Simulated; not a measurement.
# Mn2N2, PBE: a self-consistent calculation at fixed positions

Program: an electronic-structure code (development build), plane waves with its own PAW datasets. The cell is a known structure type with other elements put in, at an estimated volume. It was generated, and needn't be a real material.

## Input

Lengths are in Å, energies in eV and positions fractional. Keys for the starting density, mixing and convergence are left out.

```yaml
crystal:
  lattice:
    - [2.856363, 0.0, 0.0]
    - [-1.428181, 2.473684, 0.0]
    - [0.0, 0.0, 5.282899]
  atoms:
    - { symbol: Mn, position: [0.33333, 0.66667, 0.0], spin: 3.76, spin_axis: [0.57306, -0.81861, 0.03844] }
    - { symbol: Mn, position: [0.66666, 0.33333, 0.5], spin: 3.76, spin_axis: [0.383, 0.37161, 0.8457] }
    - { symbol: "N", position: [0.33333, 0.66667, 0.385] }
    - { symbol: "N", position: [0.66666, 0.33333, 0.885] }
kpoints:
  mp_grid: { grid: [7, 7, 4], shift: [0.0, 0.0, 0.0] }
magnetization:
  noncollinear: true
  spin_orbit: false
scf:
  occupations: { method: gaussian, width: 0.0284 }
hamiltonian:
  pseudopotentials: { kind: paw }
  xc: pbe
basis:
  ecutwfc: 420
```

## Result

The moments were held by a constraint that the input above leaves out: spin_locking {"lock_directions": true}.

- Free energy: -8565.7504 eV per cell, -2141.4376 eV per atom (its zero depends on the PAW datasets)
- Energy extrapolated to zero smearing: -8565.7497 eV per cell
- Valence electrons: 40
- k-points at the start of the run: 24
- Spin: spinor wavefunctions
- Total spin moment of the cell: about (1.1, -0.5, 1.1) μB

Electrons near each atom are the smooth valence density's integral over a sphere (radii in Å: Mn 1.40, N 1.02). The spheres may overlap, only waves up to 11 Å⁻¹ are summed, and the values aren't ionic charges. The spin moments are the program's own, under a smooth weight round each atom that overlaps its neighbours', so an atom can show some of a neighbour's spin and they needn't add up to the total.

| Atom | Electrons | Spin moment (x, y, z), μB |
|---|---|---|
| Mn 1 | 16.28 | 0.65, -0.92, 0.05 |
| Mn 2 | 16.28 | 0.43, 0.41, 0.95 |
| N 3 | 5.30 | 0.14, 0.07, 0.25 |
| N 4 | 5.30 | 0.18, -0.22, 0.05 |

Long-wave Fourier components of the smooth valence density, as its integral over the cell times exp(-iG·r), in electrons:

| h k l | d, Å | Re | Im |
|---|---|---|---|
| 0 0 2 | 2.641 | 19.9 | 6.09 |
| 0 1 0 | 2.474 | -11.9 | 0.00 |
| 1 0 0 | 2.474 | -11.9 | 0.00 |
| 1 -1 0 | 2.474 | -11.9 | 0.00 |
| 0 1 1 | 2.240 | 2.84 | 11.2 |
| 0 1 -1 | 2.240 | -2.84 | 11.2 |
| 1 0 1 | 2.240 | -2.84 | -11.2 |
| 1 0 -1 | 2.240 | 2.84 | -11.2 |
| 1 -1 1 | 2.240 | 2.84 | 11.2 |
| 1 -1 -1 | 2.240 | -2.84 | 11.2 |
| 0 1 2 | 1.806 | -6.95 | -1.66 |
| 0 1 -2 | 1.806 | -6.95 | 1.66 |
| 1 0 2 | 1.806 | -6.95 | -1.66 |
| 1 0 -2 | 1.806 | -6.95 | 1.66 |
